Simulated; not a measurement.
# Mn2Si2, PBE: a self-consistent calculation at fixed positions

Program: an electronic-structure code (development build), plane waves with its own PAW datasets. The cell is a known structure type with other elements put in, then strained and with its atoms displaced. It was generated, and needn't be a real material.

## Input

Lengths are in Å, energies in eV and positions fractional. Keys for the starting density, mixing and convergence are left out.

```yaml
crystal:
  lattice:
    - [3.878363, -0.062656, 0.004016]
    - [-1.993443, 3.345006, -0.027142]
    - [0.006478, -0.046816, 6.212994]
  atoms:
    - { symbol: Mn, position: [0.282569, 0.642141, 0.993799] }
    - { symbol: Mn, position: [0.600483, 0.269807, 0.491185] }
    - { symbol: Si, position: [0.265278, 0.698243, 0.40517] }
    - { symbol: Si, position: [0.637874, 0.254068, 0.855542] }
kpoints:
  mp_grid: { grid: [6, 5, 3], shift: [0.5, 0.0, 0.5] }
magnetization:
  spin_polarized: false
scf:
  occupations: { method: fermi_dirac }
  lower_state_search: "off"
hamiltonian:
  pseudopotentials: { kind: paw }
  xc: pbe
basis:
  ecutwfc: 420
```

## Result

- Free energy: -9063.8793 eV per cell, -2265.9698 eV per atom (its zero depends on the PAW datasets)
- Energy extrapolated to zero smearing: -9063.7108 eV per cell
- Valence electrons: 38
- k-points at the start of the run: 45
- Spin: not polarised

Electrons near each atom are the smooth valence density's integral over a sphere (radii in Å: Mn 1.40, Si 1.40). The spheres may overlap, only waves up to 11 Å⁻¹ are summed, and the values aren't ionic charges.

| Atom | Electrons |
|---|---|
| Mn 1 | 14.42 |
| Mn 2 | 14.87 |
| Si 3 | 3.82 |
| Si 4 | 3.55 |

Long-wave Fourier components of the smooth valence density, as its integral over the cell times exp(-iG·r), in electrons:

| h k l | d, Å | Re | Im |
|---|---|---|---|
| 0 0 1 | 6.213 | -0.65 | 0.47 |
| 1 -1 0 | 3.394 | -15.0 | -1.57 |
| 0 1 0 | 3.312 | -8.51 | -2.44 |
| 1 0 0 | 3.300 | -12.1 | -4.52 |
| 0 0 2 | 3.106 | 21.3 | 4.25 |
| 1 -1 1 | 2.990 | -1.20 | 16.2 |
| 1 -1 -1 | 2.967 | -1.16 | 16.3 |
| 0 1 -1 | 2.941 | -5.39 | 16.8 |
| 1 0 -1 | 2.921 | 6.30 | -14.7 |
| 1 0 1 | 2.907 | 5.48 | -14.8 |
| 0 1 1 | 2.905 | -4.55 | 16.6 |
| 1 -1 2 | 2.302 | -9.43 | -2.25 |
| 0 1 -2 | 2.283 | -6.70 | -1.04 |
| 1 -1 -2 | 2.281 | -10.1 | 0.66 |

This state isn't known to be the ground state.
